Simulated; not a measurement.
# Ti2As2Te2, PBE: a self-consistent calculation at fixed positions

Program: an electronic-structure code (development build), plane waves with its own PAW datasets. The cell is strained, with displaced atoms. It was generated, and needn't be a real material.

## Input

Lengths are in Å, energies in eV and positions fractional. Keys for the starting density, mixing and convergence are left out.

```yaml
crystal:
  lattice:
    - [0.037451, 5.270565, 0.042705]
    - [3.540817, 0.025492, -0.007924]
    - [1.803321, 2.595984, -6.347524]
  atoms:
    - { symbol: Ti, position: [0.121829, 0.631606, 0.768576] }
    - { symbol: Ti, position: [0.876411, 0.399804, 0.244209] }
    - { symbol: As, position: [0.246059, 0.012343, 0.018015] }
    - { symbol: As, position: [0.778636, 0.982621, 0.982546] }
    - { symbol: Te, position: [0.29781, 0.281398, 0.429207] }
    - { symbol: Te, position: [0.72136, 0.73751, 0.563565] }
kpoints:
  mp_grid: { grid: [4, 5, 3], shift: [0.5, 0.5, 0.0] }
magnetization:
  spin_polarized: false
scf:
  occupations: { method: fermi_dirac }
  lower_state_search: "off"
hamiltonian:
  pseudopotentials: { kind: paw }
  xc: pbe
basis:
  ecutwfc: 420
```

## Result

- Free energy: -28675.3021 eV per cell, -4779.2170 eV per atom (its zero depends on the PAW datasets)
- Energy extrapolated to zero smearing: -28675.2839 eV per cell
- Valence electrons: 86
- k-points at the start of the run: 30
- Spin: not polarised

Electrons near each atom are the smooth valence density's integral over a sphere (radii in Å: Ti 1.40, As 1.40, Te 1.40). The spheres may overlap, only waves up to 11 Å⁻¹ are summed, and the values aren't ionic charges.

| Atom | Electrons |
|---|---|
| Ti 1 | 11.04 |
| Ti 2 | 11.08 |
| As 3 | 14.16 |
| As 4 | 14.24 |
| Te 5 | 14.21 |
| Te 6 | 14.24 |

Long-wave Fourier components of the smooth valence density, as its integral over the cell times exp(-iG·r), in electrons:

| h k l | d, Å | Re | Im |
|---|---|---|---|
| 0 0 1 | 6.364 | 3.08 | -0.69 |
| 1 0 0 | 4.897 | 10.5 | 0.25 |
| 1 0 1 | 4.841 | 9.67 | -0.32 |
| 0 1 1 | 3.415 | 3.96 | 2.14 |
| 0 1 0 | 3.407 | 6.82 | 1.71 |
| 1 0 -1 | 3.332 | 7.00 | -1.85 |
| 1 0 2 | 3.279 | -0.43 | 0.75 |
| 0 0 2 | 3.182 | 18.4 | 1.75 |
| 1 1 1 | 2.958 | 2.12 | 0.28 |
| 1 -1 0 | 2.920 | 7.94 | -1.89 |
| 0 1 2 | 2.725 | 37.3 | -1.46 |
| 0 1 -1 | 2.712 | 35.8 | -0.88 |
| 1 1 0 | 2.688 | -16.4 | 1.97 |
| 1 1 2 | 2.677 | -20.0 | 1.58 |

This state isn't known to be the ground state.
